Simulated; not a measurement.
# In8S16Mn4, r2SCAN: a self-consistent calculation at fixed positions

Program: an electronic-structure code (development build), plane waves with its own PAW datasets. The cell is a slab in vacuum. It was generated, and needn't be a real material.

## Input

Lengths are in Å, energies in eV and positions fractional. Keys for the starting density, mixing and convergence are left out.

```yaml
crystal:
  lattice:
    - [7.676273, 0.0, 0.0]
    - [3.732134, 6.729828, 0.0]
    - [0.0, 0.0, 28.87109852]
  atoms:
    - { symbol: In, position: [0.657365, 0.676802, 0.29441208] }
    - { symbol: In, position: [0.028392, 0.078758, 0.5299031] }
    - { symbol: In, position: [0.168472, 0.661885, 0.30722915] }
    - { symbol: In, position: [0.485828, 0.079029, 0.53777005] }
    - { symbol: In, position: [0.866414, 0.885656, 0.41715234] }
    - { symbol: In, position: [0.143904, 0.27123, 0.64131345] }
    - { symbol: In, position: [0.649947, 0.194902, 0.30828513] }
    - { symbol: In, position: [0.020055, 0.540635, 0.53469589] }
    - { symbol: S, position: [0.679425, 0.709914, 0.47595324] }
    - { symbol: S, position: [0.945961, 0.142147, 0.69979816] }
    - { symbol: S, position: [0.53377, 0.016236, 0.36365483] }
    - { symbol: S, position: [0.836908, 0.418275, 0.57937712] }
    - { symbol: S, position: [0.486884, 0.519216, 0.36177735] }
    - { symbol: S, position: [0.87769, 0.879081, 0.58012751] }
    - { symbol: S, position: [0.989734, 0.531178, 0.35135894] }
    - { symbol: S, position: [0.305558, 0.958808, 0.58703681] }
    - { symbol: S, position: [0.140382, 0.72482, 0.47830803] }
    - { symbol: S, position: [0.450815, 0.141996, 0.70044264] }
    - { symbol: S, position: [0.014054, 0.010363, 0.36604517] }
    - { symbol: S, position: [0.332861, 0.414899, 0.58505494] }
    - { symbol: S, position: [0.662573, 0.21215, 0.48276571] }
    - { symbol: S, position: [0.982134, 0.597101, 0.69124663] }
    - { symbol: S, position: [0.18609, 0.217645, 0.47606368] }
    - { symbol: S, position: [0.491067, 0.631617, 0.70558793] }
    - { symbol: Mn, position: [0.155406, 0.223205, 0.39302351] }
    - { symbol: Mn, position: [0.496597, 0.589012, 0.60706727] }
    - { symbol: Mn, position: [0.489958, 0.562015, 0.44260948] }
    - { symbol: Mn, position: [0.850075, 0.907755, 0.66824186] }
kpoints:
  mp_grid: { grid: [3, 3, 1], shift: [0.0, 0.0, 0.0] }
magnetization:
  spin_polarized: false
scf:
  occupations: { method: methfessel_paxton, width: 0.0244 }
  lower_state_search: "off"
hamiltonian:
  pseudopotentials: { kind: paw }
  xc: r2scan
efield:
  axis: 3
  dipole_correction: true
basis:
  ecutwfc: 500
```

## Result

- Free energy: -75000.0749 eV per cell, -2678.5741 eV per atom (its zero depends on the PAW datasets)
- Energy extrapolated to zero smearing: -75000.0755 eV per cell
- Valence electrons: 260
- k-points at the start of the run: 5
- Spin: not polarised

Electrons near each atom are the smooth valence density's integral over a sphere (radii in Å: In 1.40, S 1.32, Mn 1.40). The spheres may overlap, only waves up to 11 Å⁻¹ are summed, and the values aren't ionic charges.

| Atom | Electrons |
|---|---|
| In 1 | 11.25 |
| In 2 | 11.36 |
| In 3 | 11.39 |
| In 4 | 11.34 |
| In 5 | 11.35 |
| In 6 | 11.30 |
| In 7 | 11.35 |
| In 8 | 11.44 |
| S 9 | 5.19 |
| S 10 | 5.01 |
| S 11 | 5.24 |
| S 12 | 5.38 |
| S 13 | 5.30 |
| S 14 | 5.24 |
| S 15 | 5.34 |
| S 16 | 5.40 |
| S 17 | 5.30 |
| S 18 | 4.94 |
| S 19 | 5.35 |
| S 20 | 5.38 |
| S 21 | 5.22 |
| S 22 | 5.17 |
| S 23 | 5.35 |
| S 24 | 4.77 |
| Mn 25 | 14.01 |
| Mn 26 | 13.98 |
| Mn 27 | 14.00 |
| Mn 28 | 14.08 |

Long-wave Fourier components of the smooth valence density, as its integral over the cell times exp(-iG·r), in electrons:

| h k l | d, Å | Re | Im |
|---|---|---|---|
| 0 0 1 | 28.871 | -181 | -3.99 |
| 0 0 2 | 14.435 | 29.8 | -1.21 |
| 0 0 3 | 9.624 | 48.7 | 11.0 |
| 0 0 4 | 7.218 | -21.0 | -13.4 |
| 0 1 0 | 6.730 | -2.84 | 3.16 |
| 1 0 0 | 6.713 | 8.89 | 2.52 |
| 1 1 0 | 6.623 | -1.99 | 11.1 |
| 0 1 1 | 6.554 | 7.87 | 10.5 |
| 0 1 -1 | 6.554 | -6.85 | -5.68 |
| 1 0 1 | 6.539 | -4.05 | 13.9 |
| 1 0 -1 | 6.539 | -13.1 | -4.61 |
| 1 1 1 | 6.455 | 7.63 | -10.7 |
| 1 1 -1 | 6.455 | -2.36 | 3.52 |
| 0 1 2 | 6.100 | -0.99 | -11.7 |

This state isn't known to be the ground state.
